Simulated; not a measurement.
# Tl3Se3As, r2SCAN: a self-consistent calculation at fixed positions

Program: an electronic-structure code (development build), plane waves with its own PAW datasets. The cell is strained, with displaced atoms. It was generated, and needn't be a real material.

## Input

Lengths are in Å, energies in eV and positions fractional. Keys for the starting density, mixing and convergence are left out.

```yaml
crystal:
  lattice:
    - [4.887302, 2.779732, 2.438885]
    - [-4.780459, 2.768012, 2.230029]
    - [0.043271, -5.513012, 2.292596]
  atoms:
    - { symbol: Tl, position: [0.1846, 0.176368, 0.583692] }
    - { symbol: Tl, position: [0.61777, 0.19981, 0.200707] }
    - { symbol: Tl, position: [0.226778, 0.614749, 0.211277] }
    - { symbol: Se, position: [0.650253, 0.643351, 0.025259] }
    - { symbol: Se, position: [0.0308, 0.669935, 0.624377] }
    - { symbol: Se, position: [0.633542, 0.034634, 0.632963] }
    - { symbol: As, position: [0.72299, 0.712982, 0.740218] }
kpoints:
  mp_grid: { grid: [4, 4, 4], shift: [0.0, 0.5, 0.0] }
magnetization:
  spin_polarized: false
scf:
  occupations: { method: fermi_dirac, width: 0.0204 }
  lower_state_search: "off"
hamiltonian:
  pseudopotentials: { kind: paw }
  xc: r2scan
basis:
  ecutwfc: 500
```

## Result

- Free energy: -55674.2338 eV per cell, -7953.4620 eV per atom (its zero depends on the PAW datasets)
- Energy extrapolated to zero smearing: -55674.2333 eV per cell
- Valence electrons: 102
- k-points at the start of the run: 32
- Spin: not polarised

Electrons near each atom are the smooth valence density's integral over a sphere (radii in Å: Tl 1.40, Se 1.40, As 1.40). The spheres may overlap, only waves up to 11 Å⁻¹ are summed, and the values aren't ionic charges.

| Atom | Electrons |
|---|---|
| Tl 1 | 11.22 |
| Tl 2 | 11.24 |
| Tl 3 | 11.23 |
| Se 4 | 15.48 |
| Se 5 | 15.17 |
| Se 6 | 15.10 |
| As 7 | 14.79 |

Long-wave Fourier components of the smooth valence density, as the integral over the cell of the density times exp(-iG·r), in electrons:

| h k l | d, Å | Re | Im |
|---|---|---|---|
| 1 0 0 | 5.461 | -8.08 | 19.1 |
| 0 0 1 | 5.302 | -9.62 | 16.2 |
| 0 1 0 | 5.259 | -4.70 | 20.4 |
| 1 -1 0 | 4.830 | 0.00 | -2.86 |
| 1 0 -1 | 4.800 | -1.58 | 3.32 |
| 0 1 -1 | 4.791 | -2.20 | -0.53 |
| 1 -1 1 | 3.628 | 15.9 | 15.2 |
| 1 1 -1 | 3.575 | 7.06 | 9.57 |
| 1 -1 -1 | 3.516 | 9.02 | -11.2 |
| 1 0 1 | 3.248 | -25.8 | 17.2 |
| 1 1 0 | 3.219 | -19.4 | 13.0 |
| 0 1 1 | 3.164 | -26.1 | 15.2 |
| 2 -1 0 | 2.928 | -1.67 | -0.79 |
| 2 0 -1 | 2.907 | -13.1 | 1.03 |

This state isn't known to be the ground state.
